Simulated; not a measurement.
# Rh2, r2SCAN0: a self-consistent calculation at fixed positions

Program: an electronic-structure code (development build), plane waves with its own PAW datasets. The cell is a known structure type with other elements put in, then strained and with its atoms displaced. It was generated, and needn't be a real material.

## Input

Lengths are in Å, energies in eV and positions fractional. Keys for the starting density, mixing and convergence are left out.

```yaml
crystal:
  lattice:
    - [1.351552, 2.218708, 0.016887]
    - [-1.33541, 2.209388, 0.030664]
    - [-0.021765, 0.043375, 4.24188]
  atoms:
    - { symbol: Rh, position: [0.311554, 0.343436, 0.284364] }
    - { symbol: Rh, position: [0.70677, 0.619629, 0.752589] }
kpoints:
  mp_grid: { grid: [5, 5, 3], shift: [0, 0, 0] }
magnetization:
  spin_polarized: false
scf:
  occupations: { method: fermi_dirac }
hamiltonian:
  pseudopotentials: { kind: paw }
  xc: r2scan0
basis:
  ecutwfc: 500
```

## Result

The hybrid ran on the mesh above. Its free energy and density were then corrected to a 8×8×4 mesh, by adding the change that an r2SCAN run showed between the two meshes.

- Free energy: -12826.5966 eV per cell, -6413.2983 eV per atom (its zero depends on the PAW datasets)
- Valence electrons: 34
- k-points at the start of the run: 38
- Spin: not polarised

Electrons near each atom are the smooth valence density's integral over a sphere (radii in Å: Rh 1.40). The spheres may overlap, only waves up to 11 Å⁻¹ are summed, and the values aren't ionic charges.

| Atom | Electrons |
|---|---|
| Rh 1 | 16.78 |
| Rh 2 | 16.78 |

Long-wave Fourier components of the smooth valence density, as its integral over the cell times exp(-iG·r), in electrons:

| h k l | d, Å | Re | Im |
|---|---|---|---|
| 0 0 1 | 4.241 | -2.65 | 0.31 |
| 1 0 0 | 2.304 | -5.22 | 0.30 |
| 0 1 0 | 2.289 | -10.3 | -1.20 |
| 1 1 0 | 2.214 | -7.88 | -0.46 |
| 0 0 2 | 2.120 | -13.8 | 3.27 |
| 0 1 1 | 2.031 | -9.41 | 0.00 |
| 1 0 1 | 2.026 | -12.1 | 2.12 |
| 1 0 -1 | 2.023 | 13.1 | 0.77 |
| 0 1 -1 | 1.998 | 10.6 | 2.51 |
| 1 1 1 | 1.980 | 11.8 | -0.68 |
| 1 1 -1 | 1.946 | -10.1 | -1.77 |
| 0 1 2 | 1.571 | 6.58 | -0.77 |
| 1 0 2 | 1.562 | 4.04 | -1.20 |
| 1 0 -2 | 1.559 | 1.06 | 0.19 |

This state isn't known to be the ground state.
